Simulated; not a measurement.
# Hg4Sm3, a composed functional: a self-consistent calculation at fixed positions

Program: an electronic-structure code (development build), plane waves with its own PAW datasets. The cell is a known structure type with other elements put in, at an estimated volume. It was generated, and needn't be a real material.

## Input

Lengths are in Å, energies in eV and positions fractional. Keys for the starting density, mixing and convergence are left out.

```yaml
crystal:
  lattice:
    - [4.26073573, 0.0, 0.0]
    - [-2.13036837, 3.68990773, 0.0]
    - [-2.13036837, 1.22996552, 13.30440341]
  atoms:
    - { symbol: Hg, position: [0.1445, 0.8555, 0.4335] }
    - { symbol: Hg, position: [0.8555, 0.1445, 0.5665] }
    - { symbol: Hg, position: [0.287, 0.713, 0.861] }
    - { symbol: Hg, position: [0.713, 0.287, 0.139] }
    - { symbol: Sm, position: [0.417, 0.583, 0.251] }
    - { symbol: Sm, position: [0.583, 0.417, 0.749] }
    - { symbol: Sm, position: [0.0, 0.0, 0.0] }
kpoints:
  mp_grid: { grid: [5, 5, 2], shift: [0.5, 0.5, 0.0] }
magnetization:
  spin_polarized: false
scf:
  occupations: { method: gaussian, width: 0.0227 }
  lower_state_search: "off"
hamiltonian:
  pseudopotentials: { kind: paw }
  xc: { exchange: rpbe, correlation: pbe }
basis:
  ecutwfc: 420
```

## Result

- Free energy: -80063.3102 eV per cell, -11437.6157 eV per atom (its zero depends on the PAW datasets)
- Energy extrapolated to zero smearing: -80063.2981 eV per cell
- Valence electrons: 128
- k-points at the start of the run: 18
- Spin: not polarised

Electrons near each atom are the smooth valence density's integral over a sphere (radii in Å: Hg 1.40, Sm 1.40). The spheres may overlap, only waves up to 11 Å⁻¹ are summed, and the values aren't ionic charges.

| Atom | Electrons |
|---|---|
| Hg 1 | 18.55 |
| Hg 2 | 18.55 |
| Hg 3 | 18.83 |
| Hg 4 | 18.83 |
| Sm 5 | 13.72 |
| Sm 6 | 13.72 |
| Sm 7 | 13.70 |

Long-wave Fourier components of the smooth valence density, as its integral over the cell times exp(-iG·r), in electrons:

| h k l | d, Å | Re | Im |
|---|---|---|---|
| 0 0 1 | 13.304 | 4.61 | 0.00 |
| 0 0 2 | 6.652 | 4.14 | 0.00 |
| 0 0 3 | 4.435 | -25.6 | 0.00 |
| 1 0 0 | 3.674 | 3.68 | 0.00 |
| 0 1 0 | 3.674 | 3.68 | 0.00 |
| 1 -1 -1 | 3.674 | 3.71 | 0.00 |
| 1 0 -1 | 3.628 | -12.2 | 0.00 |
| 0 1 1 | 3.628 | -12.2 | 0.00 |
| 1 -1 0 | 3.628 | -12.2 | 0.00 |
| 1 0 1 | 3.461 | -7.85 | 0.00 |
| 0 1 -1 | 3.461 | -7.85 | 0.00 |
| 1 -1 -2 | 3.461 | -7.86 | 0.00 |
| 1 0 -2 | 3.349 | -3.60 | 0.00 |
| 0 1 2 | 3.349 | -3.60 | 0.00 |

A later search on this cell and these settings reached a state 17 meV per atom lower, so the state above isn't the ground state.
